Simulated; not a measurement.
# HgAs2O6Cr2Si4, r2SCAN: a self-consistent calculation at fixed positions

Program: an electronic-structure code (development build), plane waves with its own PAW datasets. The cell is a stack of two films. It was generated, and needn't be a real material.

## Input

Lengths are in Å, energies in eV and positions fractional. Keys for the starting density, mixing and convergence are left out.

```yaml
crystal:
  lattice:
    - [5.346498, -0.012671, -0.00226]
    - [-0.012142, 5.158289, 0.036188]
    - [-0.003523, 0.058865, 8.186285]
  atoms:
    - { symbol: Hg, position: [0.724169, 0.920652, 0.379728] }
    - { symbol: As, position: [0.217909, 0.421341, 0.220749] }
    - { symbol: As, position: [0.712665, 0.421429, 0.077885] }
    - { symbol: O, position: [0.098737, 0.629369, 0.381729] }
    - { symbol: O, position: [0.024651, 0.632513, 0.093515] }
    - { symbol: O, position: [0.531454, 0.628825, 0.205418] }
    - { symbol: O, position: [0.910982, 0.223389, 0.199019] }
    - { symbol: O, position: [0.33457, 0.223216, 0.378489] }
    - { symbol: O, position: [0.4044, 0.21596, 0.097858] }
    - { symbol: Cr, position: [0.424083, 0.349039, 0.830274] }
    - { symbol: Cr, position: [0.927677, 0.841324, 0.633142] }
    - { symbol: Si, position: [0.77923, 0.612543, 0.830322] }
    - { symbol: Si, position: [0.072346, 0.076333, 0.828091] }
    - { symbol: Si, position: [0.286677, 0.574987, 0.625659] }
    - { symbol: Si, position: [0.569634, 0.121825, 0.627845] }
kpoints:
  mp_grid: { grid: [4, 4, 3], shift: [0.0, 0.0, 0.5] }
magnetization:
  spin_polarized: false
scf:
  occupations: { method: gaussian, width: 0.1173 }
  lower_state_search: "off"
hamiltonian:
  pseudopotentials: { kind: paw }
  xc: r2scan
basis:
  ecutwfc: 500
```

## Result

- Free energy: -36273.5346 eV per cell, -2418.2356 eV per atom (its zero depends on the PAW datasets)
- Energy extrapolated to zero smearing: -36273.5064 eV per cell
- Valence electrons: 130
- k-points at the start of the run: 26
- Spin: not polarised

Electrons near each atom are the smooth valence density's integral over a sphere (radii in Å: Hg 1.40, As 1.40, O 0.95, Cr 1.40, Si 1.40). The spheres may overlap, only waves up to 11 Å⁻¹ are summed, and the values aren't ionic charges.

| Atom | Electrons |
|---|---|
| Hg 1 | 18.64 |
| As 2 | 16.07 |
| As 3 | 15.41 |
| O 4 | 5.65 |
| O 5 | 5.71 |
| O 6 | 5.75 |
| O 7 | 5.78 |
| O 8 | 5.71 |
| O 9 | 5.76 |
| Cr 10 | 13.96 |
| Cr 11 | 14.03 |
| Si 12 | 3.61 |
| Si 13 | 3.29 |
| Si 14 | 3.27 |
| Si 15 | 3.37 |

Long-wave Fourier components of the smooth valence density, as its integral over the cell times exp(-iG·r), in electrons:

| h k l | d, Å | Re | Im |
|---|---|---|---|
| 0 0 1 | 8.186 | 1.84 | -26.5 |
| 1 0 0 | 5.346 | -1.27 | 8.36 |
| 0 1 0 | 5.158 | -16.1 | -7.88 |
| 1 0 -1 | 4.478 | -11.1 | -3.11 |
| 1 0 1 | 4.475 | -8.23 | -5.08 |
| 0 1 1 | 4.392 | -34.0 | -12.0 |
| 0 1 -1 | 4.336 | -23.8 | -32.4 |
| 0 0 2 | 4.093 | -17.3 | -5.84 |
| 1 -1 0 | 3.721 | 23.4 | -1.79 |
| 1 1 0 | 3.703 | -11.3 | 39.3 |
| 1 -1 -1 | 3.401 | -26.9 | -27.7 |
| 1 1 1 | 3.386 | 7.49 | -5.97 |
| 1 -1 1 | 3.374 | 17.0 | -7.47 |
| 1 1 -1 | 3.362 | 14.6 | -31.5 |

This state isn't known to be the ground state.
